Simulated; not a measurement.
# H2Cd3O3, a composed functional: a self-consistent calculation at fixed positions

Program: an electronic-structure code (development build), plane waves with its own PAW datasets. The cell is a stack of two films. It was generated, and needn't be a real material.

## Input

Lengths are in Å, energies in eV and positions fractional. Keys for the starting density, mixing and convergence are left out.

```yaml
crystal:
  lattice:
    - [2.711779, 0.11871, 0.036405]
    - [0.176501, 4.097253, 0.119424]
    - [0.123489, 0.272458, 9.257918]
  atoms:
    - { symbol: H, position: [0.597416, 0.372275, 0.12006] }
    - { symbol: H, position: [0.746229, 0.924037, 0.036317] }
    - { symbol: Cd, position: [0.553454, 0.702937, 0.32046] }
    - { symbol: Cd, position: [0.072619, 0.233497, 0.582378] }
    - { symbol: Cd, position: [0.56697, 0.720578, 0.87101] }
    - { symbol: O, position: [0.571859, 0.183368, 0.328365] }
    - { symbol: O, position: [0.011628, 0.781753, 0.578121] }
    - { symbol: O, position: [0.511886, 0.157164, 0.864989] }
kpoints:
  mp_grid: { grid: [7, 5, 2], shift: [0.5, 0.5, 0.5] }
magnetization:
  spin_polarized: false
scf:
  occupations: { method: fermi_dirac }
  lower_state_search: "off"
hamiltonian:
  pseudopotentials: { kind: paw }
  xc: { exchange: { b88: 0.1, pbe: 0.9 }, correlation: pbe }
basis:
  ecutwfc: 420
```

## Result

- Free energy: -26492.5424 eV per cell, -3311.5678 eV per atom (its zero depends on the PAW datasets)
- Energy extrapolated to zero smearing: -26492.4920 eV per cell
- Valence electrons: 80
- k-points at the start of the run: 35
- Spin: not polarised

Electrons near each atom are the smooth valence density's integral over a sphere (radii in Å: H 0.66, Cd 1.40, O 0.95). The spheres may overlap, only waves up to 11 Å⁻¹ are summed, and the values aren't ionic charges.

| Atom | Electrons |
|---|---|
| H 1 | 0.44 |
| H 2 | 0.51 |
| Cd 3 | 18.90 |
| Cd 4 | 19.00 |
| Cd 5 | 19.24 |
| O 6 | 5.55 |
| O 7 | 5.61 |
| O 8 | 5.63 |

Long-wave Fourier components of the smooth valence density, as its integral over the cell times exp(-iG·r), in electrons:

| h k l | d, Å | Re | Im |
|---|---|---|---|
| 0 0 1 | 9.244 | -14.0 | 7.12 |
| 0 0 2 | 4.622 | -2.71 | 19.2 |
| 0 1 0 | 4.081 | 0.31 | 10.7 |
| 0 1 1 | 3.814 | 5.14 | 16.0 |
| 0 1 -1 | 3.657 | -7.33 | 8.32 |
| 0 1 2 | 3.149 | -21.7 | -13.8 |
| 0 0 3 | 3.081 | 3.10 | 32.5 |
| 0 1 -2 | 2.976 | 26.8 | -6.85 |
| 1 0 0 | 2.704 | -16.0 | 6.35 |
| 1 0 1 | 2.611 | -12.5 | 16.7 |
| 1 0 -1 | 2.579 | -21.1 | -3.33 |
| 0 1 3 | 2.529 | -1.71 | 2.66 |
| 0 1 -3 | 2.394 | -1.14 | 0.47 |
| 1 0 2 | 2.357 | 3.53 | -41.3 |

This state isn't known to be the ground state.
